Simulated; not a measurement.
# Ni2S2Tl, r2SCAN with spin-orbit coupling: a self-consistent calculation at fixed positions

Program: an electronic-structure code (development build), plane waves with its own PAW datasets. The cell is strained, with displaced atoms. It was generated, and needn't be a real material.

## Input

Lengths are in Å, energies in eV and positions fractional. Keys for the starting density, mixing and convergence are left out.

```yaml
crystal:
  lattice:
    - [-0.001781, 3.810215, 0.044886]
    - [3.78275, -0.001781, -0.001001]
    - [1.892171, 1.828639, -6.483508]
  atoms:
    - { symbol: Ni, position: [0.806446, 0.207961, 0.521414], spin: 2, spin_axis: [0.56875, 0.6609, 0.48963] }
    - { symbol: Ni, position: [0.322708, 0.805551, 0.49428], spin: 2, spin_axis: [0.56875, 0.6609, 0.48963] }
    - { symbol: S, position: [0.288396, 0.358557, 0.27531] }
    - { symbol: S, position: [0.695006, 0.691551, 0.718312] }
    - { symbol: Tl, position: [0.019816, 0.939711, 0.045951] }
kpoints:
  mp_grid: { grid: [5, 5, 3], shift: [0.5, 0.0, 0.0] }
magnetization:
  noncollinear: true
  spin_orbit: true
scf:
  occupations: { method: fermi_dirac }
hamiltonian:
  pseudopotentials: { kind: paw_fr }
  xc: r2scan
basis:
  ecutwfc: 500
```

## Result

- Free energy: -24925.0539 eV per cell, -4985.0108 eV per atom (its zero depends on the PAW datasets)
- Energy extrapolated to zero smearing: -24924.9983 eV per cell
- Valence electrons: 61
- k-points at the start of the run: 75
- Spin: spinor wavefunctions
- Total spin moment of the cell: about (1.3, 1.5, 1.1) μB

Electrons near each atom are the smooth valence density's integral over a sphere (radii in Å: Ni 1.38, S 1.32, Tl 1.40). The spheres may overlap, only waves up to 11 Å⁻¹ are summed, and the values aren't ionic charges. The spin moments are the program's own, under a smooth weight round each atom that overlaps its neighbours', so an atom can show some of a neighbour's spin and they needn't add up to the total.

| Atom | Electrons | Spin moment (x, y, z), μB |
|---|---|---|
| Ni 1 | 18.01 | 0.47, 0.55, 0.41 |
| Ni 2 | 17.62 | 0.56, 0.65, 0.48 |
| S 3 | 5.50 | 0.10, 0.11, 0.08 |
| S 4 | 5.53 | 0.12, 0.15, 0.11 |
| Tl 5 | 11.21 | 0.01, 0.01, 0.01 |

Long-wave Fourier components of the smooth valence density, as its integral over the cell times exp(-iG·r), in electrons:

| h k l | d, Å | Re | Im |
|---|---|---|---|
| 0 0 1 | 6.504 | -24.6 | -1.52 |
| 1 0 0 | 3.679 | 4.89 | -0.52 |
| 1 0 1 | 3.633 | 0.57 | -3.28 |
| 0 1 1 | 3.633 | -3.48 | 2.07 |
| 0 1 0 | 3.632 | 13.2 | 3.15 |
| 0 0 2 | 3.252 | 28.3 | -7.02 |
| 1 0 -1 | 2.896 | 14.8 | -0.03 |
| 0 1 2 | 2.851 | 13.7 | -2.22 |
| 0 1 -1 | 2.850 | -0.66 | 3.14 |
| 1 0 2 | 2.829 | 10.5 | -5.39 |
| 1 -1 0 | 2.685 | -13.8 | 6.82 |
| 1 1 1 | 2.683 | -12.1 | 11.3 |
| 1 -1 -1 | 2.497 | 27.1 | -8.96 |
| 1 1 0 | 2.494 | 23.7 | -8.34 |

This state isn't known to be the ground state.
